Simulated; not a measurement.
# Ni2Se4S, PBE: a self-consistent calculation at fixed positions

Program: an electronic-structure code (development build), plane waves with its own PAW datasets. The cell is a crystal's, with a point defect. It was generated, and needn't be a real material.

## Input

Lengths are in Å, energies in eV and positions fractional. Keys for the starting density, mixing and convergence are left out.

```yaml
crystal:
  lattice:
    - [-3.283705, 3.21263, 2.813786]
    - [3.227415, -3.256902, 2.799752]
    - [3.289303, 3.2625, -2.865483]
  atoms:
    - { symbol: Ni, position: [0.244705, 0.284219, 0.972881], spin: 2, spin_axis: [0.90628, 0.00564, 0.42264] }
    - { symbol: Ni, position: [0.791101, 0.737972, 0.9906], spin: 2, spin_axis: [0.6012, -0.79903, -0.01064] }
    - { symbol: Se, position: [0.641473, 0.140795, 0.796601] }
    - { symbol: Se, position: [0.169445, 0.298681, 0.519822] }
    - { symbol: Se, position: [0.342915, 0.832791, 0.19821] }
    - { symbol: Se, position: [0.857538, 0.623863, 0.477911] }
    - { symbol: S, position: [0.936605, 0.445615, 0.68375] }
kpoints:
  mp_grid: { grid: [4, 4, 4], shift: [0.5, 0.0, 0.0] }
magnetization:
  noncollinear: true
  spin_orbit: false
scf:
  occupations: { method: fermi_dirac }
hamiltonian:
  pseudopotentials: { kind: paw }
  xc: pbe
basis:
  ecutwfc: 420
```

## Result

- Free energy: -34449.7034 eV per cell, -4921.3862 eV per atom (its zero depends on the PAW datasets)
- Energy extrapolated to zero smearing: -34449.6072 eV per cell
- Valence electrons: 106
- k-points at the start of the run: 32
- Spin: spinor wavefunctions, with every site's spin moment under 0.01 μB

Electrons near each atom are the smooth valence density's integral over a sphere (radii in Å: Ni 1.38, Se 1.40, S 1.32). The spheres may overlap, only waves up to 11 Å⁻¹ are summed, and the values aren't ionic charges.

| Atom | Electrons |
|---|---|
| Ni 1 | 17.39 |
| Ni 2 | 17.31 |
| Se 3 | 15.16 |
| Se 4 | 15.32 |
| Se 5 | 14.99 |
| Se 6 | 15.81 |
| S 7 | 7.07 |

Long-wave Fourier components of the smooth valence density, as its integral over the cell times exp(-iG·r), in electrons:

| h k l | d, Å | Re | Im |
|---|---|---|---|
| 0 0 1 | 4.596 | 11.4 | 7.25 |
| 1 -1 0 | 4.589 | 10.1 | -4.18 |
| 1 0 -1 | 4.295 | 0.80 | -2.48 |
| 0 1 -1 | 4.274 | -11.4 | 6.38 |
| 0 1 0 | 4.211 | -6.62 | -2.89 |
| 1 0 0 | 4.208 | 7.11 | -1.04 |
| 1 -1 -1 | 3.258 | 14.2 | 0.85 |
| 1 -1 1 | 3.237 | 9.96 | 3.43 |
| 1 1 -1 | 2.806 | 14.9 | 15.4 |
| 1 0 -2 | 2.612 | 32.5 | -0.58 |
| 0 1 -2 | 2.602 | -28.4 | -1.13 |
| 2 -1 -1 | 2.594 | -19.2 | 7.13 |
| 1 -2 1 | 2.580 | 16.7 | -11.5 |
| 1 -2 0 | 2.571 | -35.5 | 10.9 |

This state isn't known to be the ground state.
